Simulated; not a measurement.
# Se2CrCu, PBE0: a self-consistent calculation at fixed positions

Program: an electronic-structure code (development build), plane waves with its own PAW datasets. The cell is strained, with displaced atoms. It was generated, and needn't be a real material.

## Input

Lengths are in Å, energies in eV and positions fractional. Keys for the starting density, mixing and convergence are left out.

```yaml
crystal:
  lattice:
    - [3.725236, 0.038942, 0.000765]
    - [-1.828893, 3.213069, -0.03927]
    - [-1.850032, 0.979173, 6.508039]
  atoms:
    - { symbol: Se, position: [0.237065, 0.742533, 0.781408] }
    - { symbol: Cr, position: [0.97727, 0.982279, 0.015335] }
    - { symbol: Cu, position: [0.14151, 0.851884, 0.443127] }
    - { symbol: Se, position: [0.741974, 0.246683, 0.228388] }
kpoints:
  mp_grid: { grid: [3, 3, 2], shift: [0, 0, 0] }
magnetization:
  spin_polarized: false
scf:
  occupations: { method: fermi_dirac }
hamiltonian:
  pseudopotentials: { kind: paw }
  xc: pbe0
basis:
  ecutwfc: 420
```

## Result

The hybrid ran on the mesh above. Its free energy and density were then corrected to a 6×6×3 mesh, by adding the change that a PBE run showed between the two meshes.

- Free energy: -20941.4308 eV per cell, -5235.3577 eV per atom (its zero depends on the PAW datasets)
- Valence electrons: 65
- k-points at the start of the run: 10
- Spin: not polarised

Electrons near each atom are the smooth valence density's integral over a sphere (radii in Å: Se 1.40, Cr 1.40, Cu 1.40). The spheres may overlap, only waves up to 11 Å⁻¹ are summed, and the values aren't ionic charges.

| Atom | Electrons |
|---|---|
| Se 1 | 15.17 |
| Cr 2 | 13.14 |
| Cu 3 | 18.65 |
| Se 4 | 15.20 |

Long-wave Fourier components of the smooth valence density, as its integral over the cell times exp(-iG·r), in electrons:

| h k l | d, Å | Re | Im |
|---|---|---|---|
| 0 0 1 | 6.520 | 0.72 | -7.53 |
| 0 0 2 | 3.260 | -0.54 | 9.34 |
| 1 0 0 | 3.206 | 19.4 | -10.2 |
| 0 1 0 | 3.200 | 18.3 | 13.1 |
| 1 -1 -1 | 3.150 | 14.2 | 13.2 |
| 1 0 -1 | 3.100 | -17.2 | 14.2 |
| 1 -1 0 | 3.051 | -16.2 | -14.7 |
| 0 1 1 | 3.046 | -16.4 | -14.0 |
| 0 1 -1 | 2.726 | 16.7 | -4.47 |
| 1 0 1 | 2.696 | 16.5 | 8.13 |
| 1 -1 -2 | 2.661 | 15.7 | -4.21 |
| 1 0 -2 | 2.517 | 0.82 | -11.5 |
| 1 -1 1 | 2.491 | 3.54 | 12.7 |
| 0 1 2 | 2.462 | 1.13 | 12.7 |

This state isn't known to be the ground state.
